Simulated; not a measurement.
# Ni4S2O8, PBE: a self-consistent calculation at fixed positions

Program: an electronic-structure code (development build), plane waves with its own PAW datasets. The cell is a known structure type with other elements put in, at an estimated volume. It was generated, and needn't be a real material.

## Input

Lengths are in Å, energies in eV and positions fractional. Keys for the starting density, mixing and convergence are left out.

```yaml
crystal:
  lattice:
    - [0.0, 4.12057994, 4.12057994]
    - [4.12057994, 0.0, 4.12057994]
    - [4.12057994, 4.12057994, 0.0]
  atoms:
    - { symbol: Ni, position: [0.625, 0.625, 0.625], spin: 2.0 }
    - { symbol: Ni, position: [0.125, 0.625, 0.625], spin: 2.0 }
    - { symbol: Ni, position: [0.625, 0.625, 0.125], spin: -2.0 }
    - { symbol: Ni, position: [0.625, 0.125, 0.625], spin: -2.0 }
    - { symbol: S, position: [0.0, 0.0, 0.0] }
    - { symbol: S, position: [0.25, 0.25, 0.25] }
    - { symbol: O, position: [0.3689, 0.3689, 0.3689] }
    - { symbol: O, position: [0.3567, 0.8811, 0.8811] }
    - { symbol: O, position: [0.3689, 0.3689, 0.8933] }
    - { symbol: O, position: [0.8811, 0.3567, 0.8811] }
    - { symbol: O, position: [0.8933, 0.3689, 0.3689] }
    - { symbol: O, position: [0.8811, 0.8811, 0.8811] }
    - { symbol: O, position: [0.3689, 0.8933, 0.3689] }
    - { symbol: O, position: [0.8811, 0.8811, 0.3567] }
kpoints:
  mp_grid: { grid: [4, 4, 4], shift: [0.0, 0.0, 0.0] }
magnetization:
  spin_polarized: true
scf:
  occupations: { method: fermi_dirac, width: 0.0257 }
hamiltonian:
  pseudopotentials: { kind: paw }
  xc: pbe
basis:
  ecutwfc: 420
```

## Result

- Free energy: -29688.0826 eV per cell, -2120.5773 eV per atom (its zero depends on the PAW datasets)
- Energy extrapolated to zero smearing: -29688.0778 eV per cell
- Valence electrons: 132
- k-points at the start of the run: 18
- Spin: collinear
- Total spin moment of the cell: about 0.0 μB

Electrons near each atom are the smooth valence density's integral over a sphere (radii in Å: Ni 1.38, S 1.32, O 0.95). The spheres may overlap, only waves up to 11 Å⁻¹ are summed, and the values aren't ionic charges. The spin moments are the program's own, from other spheres that don't overlap.

| Atom | Electrons | Spin moment, μB |
|---|---|---|
| Ni 1 | 17.61 | 1.18 |
| Ni 2 | 17.61 | 1.18 |
| Ni 3 | 17.61 | -1.18 |
| Ni 4 | 17.61 | -1.18 |
| S 5 | 6.88 | 0.00 |
| S 6 | 6.88 | 0.00 |
| O 7 | 5.72 | -0.01 |
| O 8 | 5.72 | -0.01 |
| O 9 | 5.72 | 0.01 |
| O 10 | 5.72 | 0.01 |
| O 11 | 5.72 | -0.01 |
| O 12 | 5.72 | -0.01 |
| O 13 | 5.72 | 0.01 |
| O 14 | 5.72 | 0.01 |

Long-wave Fourier components of the smooth valence density, as its integral over the cell times exp(-iG·r), in electrons:

| h k l | d, Å | Re | Im |
|---|---|---|---|
| 0 0 1 | 4.758 | -16.6 | 16.6 |
| 0 1 0 | 4.758 | -16.6 | 16.6 |
| 1 0 0 | 4.758 | -16.6 | 16.6 |
| 1 1 1 | 4.758 | -16.6 | -16.6 |
| 0 1 -1 | 2.914 | 4.47 | 0.00 |
| 1 0 -1 | 2.914 | 4.47 | 0.00 |
| 1 1 2 | 2.914 | 4.47 | 0.00 |
| 1 2 1 | 2.914 | 4.47 | 0.00 |
| 1 -1 0 | 2.914 | 4.47 | 0.00 |
| 2 1 1 | 2.914 | 4.47 | 0.00 |
| 0 1 2 | 2.485 | 19.3 | 19.3 |
| 0 2 1 | 2.485 | 19.3 | 19.3 |
| 1 0 2 | 2.485 | 19.3 | 19.3 |
| 1 1 -1 | 2.485 | 19.3 | -19.3 |

This state isn't known to be the ground state.
